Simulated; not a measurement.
# Sb2I4, LDA with spin-orbit coupling: a self-consistent calculation at fixed positions

Program: an electronic-structure code (development build), plane waves with its own PAW datasets. The cell is a known structure type with other elements put in, then strained and with its atoms displaced. It was generated, and needn't be a real material.

## Input

Lengths are in Å, energies in eV and positions fractional. Keys for the starting density, mixing and convergence are left out.

```yaml
crystal:
  lattice:
    - [7.896171, 0.028668, -0.006461]
    - [0.445982, 6.22226, 4.123895]
    - [-1.236126, -1.081949, 4.15293]
  atoms:
    - { symbol: Sb, position: [0.76922, 0.540405, 0.65641] }
    - { symbol: Sb, position: [0.205248, 0.4938, 0.340887] }
    - { symbol: I, position: [0.113082, 0.229761, 0.999872] }
    - { symbol: I, position: [0.880385, 0.767974, 0.122874] }
    - { symbol: I, position: [0.629318, 0.173491, 0.207609] }
    - { symbol: I, position: [0.339431, 0.891771, 0.741125] }
kpoints:
  mp_grid: { grid: [3, 3, 5], shift: [0.0, 0.0, 0.0] }
magnetization:
  noncollinear: true
  spin_orbit: true
scf:
  occupations: { method: fermi_dirac }
hamiltonian:
  pseudopotentials: { kind: paw_fr }
  xc: lda
basis:
  ecutwfc: 420
```

## Result

- Free energy: -42109.6748 eV per cell, -7018.2791 eV per atom (its zero depends on the PAW datasets)
- Energy extrapolated to zero smearing: -42109.5878 eV per cell
- Valence electrons: 98
- k-points at the start of the run: 23
- Spin: spinor wavefunctions, with every site's spin moment under 0.01 μB

Electrons near each atom are the smooth valence density's integral over a sphere (radii in Å: Sb 1.40, I 1.40). The spheres may overlap, only waves up to 11 Å⁻¹ are summed, and the values aren't ionic charges.

| Atom | Electrons |
|---|---|
| Sb 1 | 12.86 |
| Sb 2 | 12.88 |
| I 3 | 14.99 |
| I 4 | 15.02 |
| I 5 | 14.99 |
| I 6 | 15.00 |

Long-wave Fourier components of the smooth valence density, as its integral over the cell times exp(-iG·r), in electrons:

| h k l | d, Å | Re | Im |
|---|---|---|---|
| 1 0 0 | 7.490 | 9.23 | -0.98 |
| 0 1 0 | 7.057 | -3.47 | -1.14 |
| 1 1 0 | 5.594 | -18.3 | -0.94 |
| 1 -1 0 | 4.775 | -7.05 | -8.02 |
| 0 1 1 | 4.148 | 2.58 | -4.66 |
| 1 0 -1 | 4.148 | 4.02 | 6.74 |
| 0 0 1 | 4.056 | 12.1 | -8.29 |
| 1 -1 -1 | 4.035 | 1.22 | 5.56 |
| 2 0 0 | 3.745 | -21.9 | -4.09 |
| 2 1 0 | 3.547 | -26.3 | 0.02 |
| 0 2 0 | 3.529 | -7.82 | -2.56 |
| 1 2 0 | 3.405 | 8.71 | -8.06 |
| 1 1 1 | 3.324 | 35.7 | 2.52 |
| 2 0 -1 | 3.313 | 30.6 | 0.71 |

This state isn't known to be the ground state.
